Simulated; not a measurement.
# Se8Al4Li4, a composed functional: a self-consistent calculation at fixed positions

Program: an electronic-structure code (development build), plane waves with its own PAW datasets. The cell is strained, with displaced atoms. It was generated, and needn't be a real material.

## Input

Lengths are in Å, energies in eV and positions fractional. Keys for the starting density, mixing and convergence are left out.

```yaml
crystal:
  lattice:
    - [6.780816, 0.178952, 0.154442]
    - [0.2168, 7.936351, -0.166278]
    - [0.14767, -0.131231, 6.685219]
  atoms:
    - { symbol: Se, position: [0.060686, 0.111909, 0.629266] }
    - { symbol: Se, position: [0.928465, 0.885669, 0.126872] }
    - { symbol: Se, position: [0.424795, 0.613095, 0.129228] }
    - { symbol: Se, position: [0.569713, 0.374343, 0.626517] }
    - { symbol: Se, position: [0.406312, 0.133402, 0.102213] }
    - { symbol: Se, position: [0.605131, 0.85992, 0.62216] }
    - { symbol: Se, position: [0.088367, 0.645445, 0.604673] }
    - { symbol: Se, position: [0.896762, 0.365218, 0.10892] }
    - { symbol: Al, position: [0.064843, 0.131677, 0.008411] }
    - { symbol: Al, position: [0.92418, 0.872926, 0.498494] }
    - { symbol: Al, position: [0.418664, 0.632174, 0.49698] }
    - { symbol: Al, position: [0.579146, 0.371534, 0.996778] }
    - { symbol: Li, position: [0.078331, 0.621972, 0.004798] }
    - { symbol: Li, position: [0.914247, 0.376083, 0.493223] }
    - { symbol: Li, position: [0.418697, 0.123991, 0.499043] }
    - { symbol: Li, position: [0.58059, 0.880834, 0.999909] }
kpoints:
  mp_grid: { grid: [3, 3, 3], shift: [0.0, 0.5, 0.0] }
magnetization:
  spin_polarized: false
scf:
  occupations: { method: fermi_dirac }
  lower_state_search: "off"
hamiltonian:
  pseudopotentials: { kind: paw }
  xc:
    exchange: { pbe: { weight: 1.0, kappa: 1.3, mu: 0.1633 } }
    correlation: pbe
basis:
  ecutwfc: 420
```

## Result

- Free energy: -46491.0463 eV per cell, -2905.6904 eV per atom (its zero depends on the PAW datasets)
- Energy extrapolated to zero smearing: -46491.0463 eV per cell
- Valence electrons: 152
- k-points at the start of the run: 14
- Spin: not polarised

Electrons near each atom are the smooth valence density's integral over a sphere (radii in Å: Se 1.40, Al 1.40, Li 1.40). The spheres may overlap, only waves up to 11 Å⁻¹ are summed, and the values aren't ionic charges.

| Atom | Electrons |
|---|---|
| Se 1 | 15.19 |
| Se 2 | 15.18 |
| Se 3 | 15.22 |
| Se 4 | 15.15 |
| Se 5 | 15.18 |
| Se 6 | 15.23 |
| Se 7 | 15.30 |
| Se 8 | 15.32 |
| Al 9 | 2.38 |
| Al 10 | 2.51 |
| Al 11 | 2.23 |
| Al 12 | 2.39 |
| Li 13 | 2.83 |
| Li 14 | 2.82 |
| Li 15 | 2.79 |
| Li 16 | 2.90 |

Long-wave Fourier components of the smooth valence density, as the integral over the cell of the density times exp(-iG·r), in electrons:

| h k l | d, Å | Re | Im |
|---|---|---|---|
| 0 1 0 | 7.923 | 1.40 | 0.26 |
| 1 0 0 | 6.768 | 0.93 | 2.66 |
| 0 0 1 | 6.676 | 0.89 | 0.79 |
| 1 1 0 | 5.292 | 7.30 | 2.46 |
| 0 1 -1 | 5.215 | 0.53 | -7.27 |
| 1 -1 0 | 5.012 | 5.18 | -1.49 |
| 0 1 1 | 5.002 | -0.03 | -2.79 |
| 1 0 1 | 4.867 | -3.39 | -0.87 |
| 1 0 -1 | 4.646 | -0.36 | -0.31 |
| 1 1 1 | 4.163 | -1.95 | -4.17 |
| 1 -1 1 | 4.131 | -1.07 | 0.35 |
| 1 1 -1 | 4.131 | -0.52 | -1.92 |
| 0 2 0 | 3.961 | -2.91 | 0.40 |
| 1 -1 -1 | 3.895 | -0.74 | -1.68 |

This state isn't known to be the ground state.
